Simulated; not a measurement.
# Lu2Si2Al, r2SCAN: a self-consistent calculation at fixed positions

Program: an electronic-structure code (development build), plane waves with its own PAW datasets. The cell is strained, with displaced atoms. It was generated, and needn't be a real material.

## Input

Lengths are in Å, energies in eV and positions fractional. Keys for the starting density, mixing and convergence are left out.

```yaml
crystal:
  lattice:
    - [-0.116433, -0.037165, 3.993787]
    - [4.040717, -2.8203, 1.900733]
    - [4.27819, 3.000213, -2.145647]
  atoms:
    - { symbol: Lu, position: [0.495197, 0.701374, 0.698651] }
    - { symbol: Lu, position: [0.54412, 0.312176, 0.314311] }
    - { symbol: Si, position: [0.738795, 0.754074, 0.299836] }
    - { symbol: Si, position: [0.237134, 0.308553, 0.687989] }
    - { symbol: Al, position: [0.049457, 0.029385, 0.018053] }
kpoints:
  mp_grid: { grid: [6, 4, 4], shift: [0.0, 0.0, 0.5] }
magnetization:
  spin_polarized: false
scf:
  occupations: { method: cold, width: 0.0879 }
  lower_state_search: "off"
hamiltonian:
  pseudopotentials: { kind: paw }
  xc: r2scan
basis:
  ecutwfc: 500
```

## Result

- Free energy: -31308.4545 eV per cell, -6261.6909 eV per atom (its zero depends on the PAW datasets)
- Energy extrapolated to zero smearing: -31308.4548 eV per cell
- Valence electrons: 61
- k-points at the start of the run: 48
- Spin: not polarised

Electrons near each atom are the smooth valence density's integral over a sphere (radii in Å: Lu 1.40, Si 1.40, Al 1.40). The spheres may overlap, only waves up to 11 Å⁻¹ are summed, and the values aren't ionic charges.

| Atom | Electrons |
|---|---|
| Lu 1 | 23.00 |
| Lu 2 | 23.02 |
| Si 3 | 3.68 |
| Si 4 | 3.61 |
| Al 5 | 2.21 |

Long-wave Fourier components of the smooth valence density, as its integral over the cell times exp(-iG·r), in electrons:

| h k l | d, Å | Re | Im |
|---|---|---|---|
| 0 0 1 | 4.839 | -15.2 | 0.34 |
| 0 1 0 | 4.653 | -13.6 | 0.47 |
| 0 1 1 | 4.151 | -25.0 | 1.47 |
| 1 0 -1 | 3.679 | 5.57 | -1.02 |
| 1 1 0 | 3.516 | 15.4 | -3.05 |
| 1 1 -1 | 3.308 | -33.5 | 3.94 |
| 1 0 0 | 3.257 | -34.6 | 4.15 |
| 0 1 -1 | 2.889 | 32.3 | 0.38 |
| 1 0 -2 | 2.683 | 28.2 | -1.17 |
| 1 -1 -1 | 2.593 | 26.4 | -1.16 |
| 0 1 2 | 2.538 | 26.4 | -3.35 |
| 1 1 1 | 2.534 | 19.7 | -4.17 |
| 1 2 0 | 2.501 | 20.0 | -4.36 |
| 0 2 1 | 2.457 | 26.0 | -3.31 |

This state isn't known to be the ground state.
